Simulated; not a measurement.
# Pd2Ag4O4, r2SCAN: a self-consistent calculation at fixed positions

Program: an electronic-structure code (development build), plane waves with its own PAW datasets. The cell is a crystal's, with a point defect. It was generated, and needn't be a real material.

## Input

Lengths are in Å, energies in eV and positions fractional. Keys for the starting density, mixing and convergence are left out.

```yaml
crystal:
  lattice:
    - [-2.243995, 1.525433, 4.870349]
    - [4.505991, 0.04107, -0.004198]
    - [0.054241, 6.07905, 0.031857]
  atoms:
    - { symbol: Pd, position: [0.001315, 0.019842, 0.027747] }
    - { symbol: Ag, position: [0.046897, 0.984914, 0.497659] }
    - { symbol: O, position: [0.737574, 0.901391, 0.332646] }
    - { symbol: O, position: [0.761031, 0.920236, 0.851643] }
    - { symbol: O, position: [0.270485, 0.082456, 0.158296] }
    - { symbol: O, position: [0.320603, 0.135584, 0.619436] }
    - { symbol: Ag, position: [0.609753, 0.306004, 0.322413] }
    - { symbol: Ag, position: [0.729571, 0.352531, 0.773029] }
    - { symbol: Pd, position: [0.311946, 0.651684, 0.211498] }
    - { symbol: Ag, position: [0.314569, 0.642299, 0.634686] }
kpoints:
  mp_grid: { grid: [4, 5, 3], shift: [0.0, 0.0, 0.0] }
magnetization:
  spin_polarized: false
scf:
  occupations: { method: fermi_dirac }
  lower_state_search: "off"
hamiltonian:
  pseudopotentials: { kind: paw }
  xc: r2scan
basis:
  ecutwfc: 500
```

## Result

- Free energy: -46648.3776 eV per cell, -4664.8378 eV per atom (its zero depends on the PAW datasets)
- Energy extrapolated to zero smearing: -46648.3118 eV per cell
- Valence electrons: 136
- k-points at the start of the run: 31
- Spin: not polarised

Electrons near each atom are the smooth valence density's integral over a sphere (radii in Å: Pd 1.40, Ag 1.40, O 0.95). The spheres may overlap, only waves up to 11 Å⁻¹ are summed, and the values aren't ionic charges.

| Atom | Electrons |
|---|---|
| Pd 1 | 18.08 |
| Ag 2 | 18.88 |
| O 3 | 5.67 |
| O 4 | 5.68 |
| O 5 | 5.79 |
| O 6 | 5.84 |
| Ag 7 | 18.35 |
| Ag 8 | 18.03 |
| Pd 9 | 17.24 |
| Ag 10 | 18.12 |

Long-wave Fourier components of the smooth valence density, as its integral over the cell times exp(-iG·r), in electrons:

| h k l | d, Å | Re | Im |
|---|---|---|---|
| 0 0 1 | 5.784 | -14.0 | -5.49 |
| 1 0 0 | 4.860 | 0.78 | -6.73 |
| 1 0 1 | 4.457 | -0.77 | 16.2 |
| 1 -1 0 | 4.091 | 6.62 | -4.22 |
| 0 1 0 | 4.085 | 13.3 | -4.15 |
| 0 1 1 | 3.591 | 6.53 | -9.13 |
| 1 -1 1 | 3.534 | 2.07 | 0.17 |
| 1 0 -1 | 3.260 | 15.7 | 2.74 |
| 1 -1 -1 | 3.175 | 3.69 | 12.6 |
| 0 1 -1 | 3.129 | 1.87 | 4.56 |
| 1 0 2 | 2.909 | -7.14 | -13.9 |
| 0 0 2 | 2.892 | -12.9 | -8.07 |
| 1 1 1 | 2.668 | 1.24 | -6.73 |
| 2 -1 1 | 2.647 | 6.13 | 2.03 |

This state isn't known to be the ground state.
